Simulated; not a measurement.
# TeRb2Cl6, r2SCAN: a self-consistent calculation at fixed positions

Program: an electronic-structure code (development build), plane waves with its own PAW datasets. The cell is strained, with displaced atoms. It was generated, and needn't be a real material. It carries a charge of +1 e.

## Input

Lengths are in Å, energies in eV and positions fractional. Keys for the starting density, mixing and convergence are left out.

```yaml
crystal:
  lattice:
    - [-0.092301, 4.937891, 4.912816]
    - [4.931738, -0.185608, 5.006123]
    - [4.908333, 5.007793, -0.162203]
  atoms:
    - { symbol: Te, position: [0.956909, 0.033249, 0.947603] }
    - { symbol: Rb, position: [0.252798, 0.266761, 0.230414] }
    - { symbol: Rb, position: [0.735222, 0.802713, 0.737252] }
    - { symbol: Cl, position: [0.706318, 0.291631, 0.259756] }
    - { symbol: Cl, position: [0.288, 0.778314, 0.184219] }
    - { symbol: Cl, position: [0.284943, 0.768097, 0.755995] }
    - { symbol: Cl, position: [0.783937, 0.234383, 0.71304] }
    - { symbol: Cl, position: [0.237936, 0.275195, 0.710883] }
    - { symbol: Cl, position: [0.782171, 0.734099, 0.203474] }
kpoints:
  mp_grid: { grid: [3, 3, 3], shift: [0.0, 0.0, 0.0] }
magnetization:
  spin_polarized: false
scf:
  occupations: { method: gaussian, width: 0.1206 }
  lower_state_search: "off"
hamiltonian:
  pseudopotentials: { kind: paw }
  xc: r2scan
total_charge: 1
basis:
  ecutwfc: 500
```

## Result

- Free energy: -20066.0527 eV per cell, -2229.5614 eV per atom (its zero depends on the PAW datasets)
- Energy extrapolated to zero smearing: -20066.0346 eV per cell
- Valence electrons: 75
- k-points at the start of the run: 14
- Spin: not polarised

Electrons near each atom are the smooth valence density's integral over a sphere (radii in Å: Te 1.40, Rb 1.40, Cl 1.28). The spheres may overlap, only waves up to 11 Å⁻¹ are summed, and the values aren't ionic charges.

| Atom | Electrons |
|---|---|
| Te 1 | 14.09 |
| Rb 2 | 7.43 |
| Rb 3 | 7.45 |
| Cl 4 | 6.07 |
| Cl 5 | 6.10 |
| Cl 6 | 6.19 |
| Cl 7 | 6.40 |
| Cl 8 | 6.13 |
| Cl 9 | 6.16 |

Long-wave Fourier components of the smooth valence density, as the integral over the cell of the density times exp(-iG·r), in electrons:

| h k l | d, Å | Re | Im |
|---|---|---|---|
| 0 1 0 | 5.914 | 13.8 | -2.82 |
| 0 0 1 | 5.878 | 14.0 | 4.48 |
| 1 0 0 | 5.773 | 10.5 | 2.99 |
| 1 1 1 | 5.632 | 12.0 | 4.14 |
| 1 0 1 | 5.060 | 8.00 | 6.27 |
| 1 1 0 | 5.035 | 9.80 | -0.44 |
| 0 1 1 | 4.965 | 9.89 | 11.1 |
| 0 1 -1 | 3.663 | 11.1 | -4.27 |
| 1 -1 0 | 3.586 | 10.7 | 6.99 |
| 1 0 -1 | 3.562 | 11.3 | -3.51 |
| 1 2 1 | 3.510 | 11.6 | 1.11 |
| 1 1 2 | 3.503 | 9.29 | 9.63 |
| 2 1 1 | 3.482 | 9.03 | 5.03 |
| 1 -1 1 | 3.104 | -0.13 | 5.39 |

This state isn't known to be the ground state.
